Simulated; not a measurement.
# S2RbTb, PBE: a self-consistent calculation at fixed positions

Program: an electronic-structure code (development build), plane waves with its own PAW datasets. The cell is a crystal's, with a point defect. It was generated, and needn't be a real material.

## Input

Lengths are in Å, energies in eV and positions fractional. Keys for the starting density, mixing and convergence are left out.

```yaml
crystal:
  lattice:
    - [2.06317, 3.628172, 0.025385]
    - [-2.074643, 3.634796, 0.015227]
    - [0.022786, -2.37722, 7.767516]
  atoms:
    - { symbol: S, position: [0.229724, 0.214886, 0.695591] }
    - { symbol: S, position: [0.736367, 0.778341, 0.291711] }
    - { symbol: Rb, position: [0.474019, 0.477187, 0.473849] }
    - { symbol: Tb, position: [0.033481, 0.921062, 0.99357] }
kpoints:
  mp_grid: { grid: [5, 5, 3], shift: [0.0, 0.0, 0.0] }
magnetization:
  spin_polarized: false
scf:
  occupations: { method: fermi_dirac }
  lower_state_search: "off"
hamiltonian:
  pseudopotentials: { kind: paw }
  xc: pbe
basis:
  ecutwfc: 420
```

## Result

- Free energy: -15012.8984 eV per cell, -3753.2246 eV per atom (its zero depends on the PAW datasets)
- Energy extrapolated to zero smearing: -15012.4321 eV per cell
- Valence electrons: 40
- k-points at the start of the run: 38
- Spin: not polarised

Electrons near each atom are the smooth valence density's integral over a sphere (radii in Å: S 1.32, Rb 1.40, Tb 1.40). The spheres may overlap, only waves up to 11 Å⁻¹ are summed, and the values aren't ionic charges.

| Atom | Electrons |
|---|---|
| S 1 | 5.14 |
| S 2 | 5.22 |
| Rb 3 | 7.64 |
| Tb 4 | 16.61 |

Long-wave Fourier components of the smooth valence density, as the integral over the cell of the density times exp(-iG·r), in electrons:

| h k l | d, Å | Re | Im |
|---|---|---|---|
| 0 0 1 | 7.781 | 6.16 | -0.71 |
| 0 0 2 | 3.890 | 12.4 | 2.36 |
| 1 1 -1 | 3.582 | 8.13 | 2.48 |
| 0 1 0 | 3.559 | 7.75 | 5.54 |
| 1 0 0 | 3.554 | 7.81 | -3.52 |
| 1 1 0 | 3.478 | 10.6 | 4.29 |
| 0 1 -1 | 3.439 | 9.86 | 5.65 |
| 1 0 -1 | 3.422 | 11.0 | -3.59 |
| 1 0 1 | 3.071 | 21.0 | 0.14 |
| 1 1 -2 | 3.068 | 21.0 | 2.57 |
| 0 1 1 | 3.066 | 19.2 | 7.60 |
| 1 1 1 | 2.882 | 9.46 | 2.24 |
| 0 1 -2 | 2.849 | 8.20 | 5.14 |
| 1 0 -2 | 2.833 | 9.37 | -2.53 |

This state isn't known to be the ground state. Spin polarisation was switched off, and a magnetic state may lie much lower.
